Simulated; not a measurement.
# Pd3Er3Mg3, r2SCAN: a self-consistent calculation at fixed positions

Program: an electronic-structure code (development build), plane waves with its own PAW datasets. The cell is a known structure type with other elements put in, then strained and with its atoms displaced. It was generated, and needn't be a real material.

## Input

Lengths are in Å, energies in eV and positions fractional. Keys for the starting density, mixing and convergence are left out.

```yaml
crystal:
  lattice:
    - [7.212197, -0.083692, -0.06935]
    - [-3.678577, 6.372494, 0.03534]
    - [-0.037361, 0.000414, 3.812486]
  atoms:
    - { symbol: Pd, position: [0.341433, 0.681495, 0.497618] }
    - { symbol: Pd, position: [0.664723, 0.338641, 0.519603] }
    - { symbol: Er, position: [0.413806, 0.002256, 0.989674] }
    - { symbol: Er, position: [0.583995, 0.590307, 0.996758] }
    - { symbol: Er, position: [0.986093, 0.405681, 0.004276] }
    - { symbol: Pd, position: [0.006906, 0.003895, 0.012826] }
    - { symbol: Mg, position: [0.749512, 0.008435, 0.50865] }
    - { symbol: Mg, position: [0.24404, 0.253052, 0.51112] }
    - { symbol: Mg, position: [0.005538, 0.756147, 0.498117] }
kpoints:
  mp_grid: { grid: [3, 3, 5], shift: [0.5, 0.0, 0.5] }
magnetization:
  spin_polarized: false
scf:
  occupations: { method: fermi_dirac }
  lower_state_search: standard
hamiltonian:
  pseudopotentials: { kind: paw }
  xc: r2scan
basis:
  ecutwfc: 500
```

## Result

- Free energy: -63031.8699 eV per cell, -7003.5411 eV per atom (its zero depends on the PAW datasets)
- Energy extrapolated to zero smearing: -63031.2910 eV per cell
- Valence electrons: 150
- k-points at the start of the run: 23
- Spin: not polarised

Electrons near each atom are the smooth valence density's integral over a sphere (radii in Å: Pd 1.40, Er 1.40, Mg 1.40). The spheres may overlap, only waves up to 11 Å⁻¹ are summed, and the values aren't ionic charges.

| Atom | Electrons |
|---|---|
| Pd 1 | 17.49 |
| Pd 2 | 17.51 |
| Er 3 | 20.10 |
| Er 4 | 20.07 |
| Er 5 | 20.07 |
| Pd 6 | 17.53 |
| Mg 7 | 9.23 |
| Mg 8 | 9.22 |
| Mg 9 | 9.21 |

Long-wave Fourier components of the smooth valence density, as its integral over the cell times exp(-iG·r), in electrons:

| h k l | d, Å | Re | Im |
|---|---|---|---|
| 0 1 0 | 6.329 | -3.10 | -0.60 |
| 1 -1 0 | 6.328 | -5.62 | -0.59 |
| 1 0 0 | 6.204 | -5.73 | 0.80 |
| 0 0 1 | 3.812 | 12.6 | 2.23 |
| 1 -2 0 | 3.679 | 11.2 | -14.6 |
| 1 1 0 | 3.606 | 13.8 | -20.5 |
| 2 -1 0 | 3.605 | 10.9 | 12.5 |
| 1 -1 -1 | 3.290 | 5.15 | 1.08 |
| 1 0 -1 | 3.272 | 7.87 | 3.98 |
| 0 1 -1 | 3.266 | 4.67 | -0.99 |
| 0 1 1 | 3.265 | 8.06 | -1.58 |
| 1 -1 1 | 3.241 | 8.42 | -1.51 |
| 1 0 1 | 3.224 | 5.71 | -2.58 |
| 0 2 0 | 3.165 | 18.6 | 1.05 |

This state isn't known to be the ground state.
